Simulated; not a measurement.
# S8Tl4AuP2, r2SCAN: a self-consistent calculation at fixed positions

Program: an electronic-structure code (development build), plane waves with its own PAW datasets. The cell is a crystal's, with a point defect. It was generated, and needn't be a real material.

## Input

Lengths are in Å, energies in eV and positions fractional. Keys for the starting density, mixing and convergence are left out.

```yaml
crystal:
  lattice:
    - [6.55185, 0.319983, 0.145529]
    - [0.330387, 6.902253, 0.069119]
    - [-0.417845, 0.064564, 8.920912]
  atoms:
    - { symbol: S, position: [0.862927, 0.519756, 0.252258] }
    - { symbol: S, position: [0.139876, 0.021475, 0.771842] }
    - { symbol: S, position: [0.113525, 0.510961, 0.796578] }
    - { symbol: S, position: [0.871171, 0.987496, 0.259367] }
    - { symbol: Tl, position: [0.491557, 0.242112, 0.154324] }
    - { symbol: Tl, position: [0.568602, 0.761233, 0.852796] }
    - { symbol: S, position: [0.344161, 0.221417, 0.490169] }
    - { symbol: S, position: [0.70951, 0.765904, 0.47724] }
    - { symbol: Au, position: [0.013077, 0.000303, 0.009443] }
    - { symbol: P, position: [0.313083, 0.22146, 0.726139] }
    - { symbol: P, position: [0.72777, 0.770583, 0.288534] }
    - { symbol: Tl, position: [0.783043, 0.262927, 0.55962] }
    - { symbol: Tl, position: [0.188277, 0.746517, 0.444494] }
    - { symbol: S, position: [0.544916, 0.255766, 0.845904] }
    - { symbol: S, position: [0.444257, 0.726362, 0.144969] }
kpoints:
  mp_grid: { grid: [3, 3, 2], shift: [0.5, 0.0, 0.0] }
magnetization:
  spin_polarized: false
scf:
  occupations: { method: fermi_dirac }
  lower_state_search: "off"
hamiltonian:
  pseudopotentials: { kind: paw }
  xc: r2scan
basis:
  ecutwfc: 500
```

## Result

- Free energy: -67763.1346 eV per cell, -4517.5423 eV per atom (its zero depends on the PAW datasets)
- Energy extrapolated to zero smearing: -67763.0302 eV per cell
- Valence electrons: 129
- k-points at the start of the run: 10
- Spin: not polarised

Electrons near each atom are the smooth valence density's integral over a sphere (radii in Å: S 1.32, Tl 1.40, Au 1.40, P 1.39). The spheres may overlap, only waves up to 11 Å⁻¹ are summed, and the values aren't ionic charges.

| Atom | Electrons |
|---|---|
| S 1 | 5.57 |
| S 2 | 5.69 |
| S 3 | 5.08 |
| S 4 | 5.74 |
| Tl 5 | 11.17 |
| Tl 6 | 11.16 |
| S 7 | 5.32 |
| S 8 | 5.94 |
| Au 9 | 17.83 |
| P 10 | 5.70 |
| P 11 | 6.72 |
| Tl 12 | 11.16 |
| Tl 13 | 11.15 |
| S 14 | 5.65 |
| S 15 | 5.25 |

Long-wave Fourier components of the smooth valence density, as its integral over the cell times exp(-iG·r), in electrons:

| h k l | d, Å | Re | Im |
|---|---|---|---|
| 0 0 1 | 8.927 | 5.25 | -2.20 |
| 0 1 0 | 6.877 | 18.8 | 0.81 |
| 1 0 0 | 6.528 | 0.41 | 4.06 |
| 0 1 1 | 5.494 | 21.5 | -0.39 |
| 0 1 -1 | 5.403 | 8.34 | 0.52 |
| 1 0 -1 | 5.335 | -7.95 | -1.21 |
| 1 0 1 | 5.206 | 5.92 | -3.36 |
| 1 1 0 | 4.982 | 15.6 | 2.87 |
| 1 -1 0 | 4.521 | 11.0 | -7.22 |
| 0 0 2 | 4.463 | 7.60 | 4.20 |
| 1 1 -1 | 4.364 | -5.29 | 0.28 |
| 1 1 1 | 4.338 | 16.0 | -5.98 |
| 1 -1 -1 | 4.082 | 31.2 | 3.50 |
| 1 -1 1 | 3.986 | 15.3 | 1.74 |

This state isn't known to be the ground state.
